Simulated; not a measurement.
# EuSe, PBE: a self-consistent calculation at fixed positions

Program: an electronic-structure code (development build), plane waves with its own PAW datasets. The cell is a slab in vacuum. It was generated, and needn't be a real material.

## Input

Lengths are in Å, energies in eV and positions fractional. Keys for the starting density, mixing and convergence are left out.

```yaml
crystal:
  lattice:
    - [4.40712, 0.0, 0.0]
    - [-2.050537, 3.867975, 0.0]
    - [0.0, 0.0, 15.554086]
  atoms:
    - { symbol: Eu, position: [0.173762, 0.721654, 0.174399] }
    - { symbol: Se, position: [0.60984, 0.440041, 0.059043] }
kpoints:
  mp_grid: { grid: [5, 5, 1], shift: [0.0, 0.5, 0.0] }
magnetization:
  spin_polarized: false
scf:
  occupations: { method: fermi_dirac }
  lower_state_search: "off"
hamiltonian:
  pseudopotentials: { kind: paw }
  xc: pbe
basis:
  ecutwfc: 420
```

## Result

- Free energy: -14230.0529 eV per cell, -7115.0264 eV per atom (its zero depends on the PAW datasets)
- Energy extrapolated to zero smearing: -14229.5860 eV per cell
- Valence electrons: 33
- k-points at the start of the run: 13
- Spin: not polarised

Electrons near each atom are the smooth valence density's integral over a sphere (radii in Å: Eu 1.40, Se 1.40). The spheres may overlap, only waves up to 11 Å⁻¹ are summed, and the values aren't ionic charges.

| Atom | Electrons |
|---|---|
| Eu 1 | 14.66 |
| Se 2 | 14.86 |

Long-wave Fourier components of the smooth valence density, as its integral over the cell times exp(-iG·r), in electrons:

| h k l | d, Å | Re | Im |
|---|---|---|---|
| 0 0 1 | 15.554 | 22.3 | -20.3 |
| 0 0 2 | 7.777 | 2.41 | -22.6 |
| 0 0 3 | 5.185 | -7.27 | -10.7 |
| 1 0 0 | 3.894 | -4.40 | -2.23 |
| 0 0 4 | 3.889 | -2.90 | -1.41 |
| 0 1 0 | 3.868 | -13.7 | 6.76 |
| 1 0 1 | 3.777 | -12.6 | 1.61 |
| 1 0 -1 | 3.777 | -0.42 | 3.87 |
| 1 -1 0 | 3.764 | -4.88 | -14.2 |
| 0 1 1 | 3.754 | -3.36 | 6.92 |
| 0 1 -1 | 3.754 | -19.9 | -5.13 |
| 1 -1 1 | 3.658 | -6.29 | -4.14 |
| 1 -1 -1 | 3.658 | 7.48 | -18.8 |
| 1 0 2 | 3.482 | -12.2 | 13.3 |

This state isn't known to be the ground state.
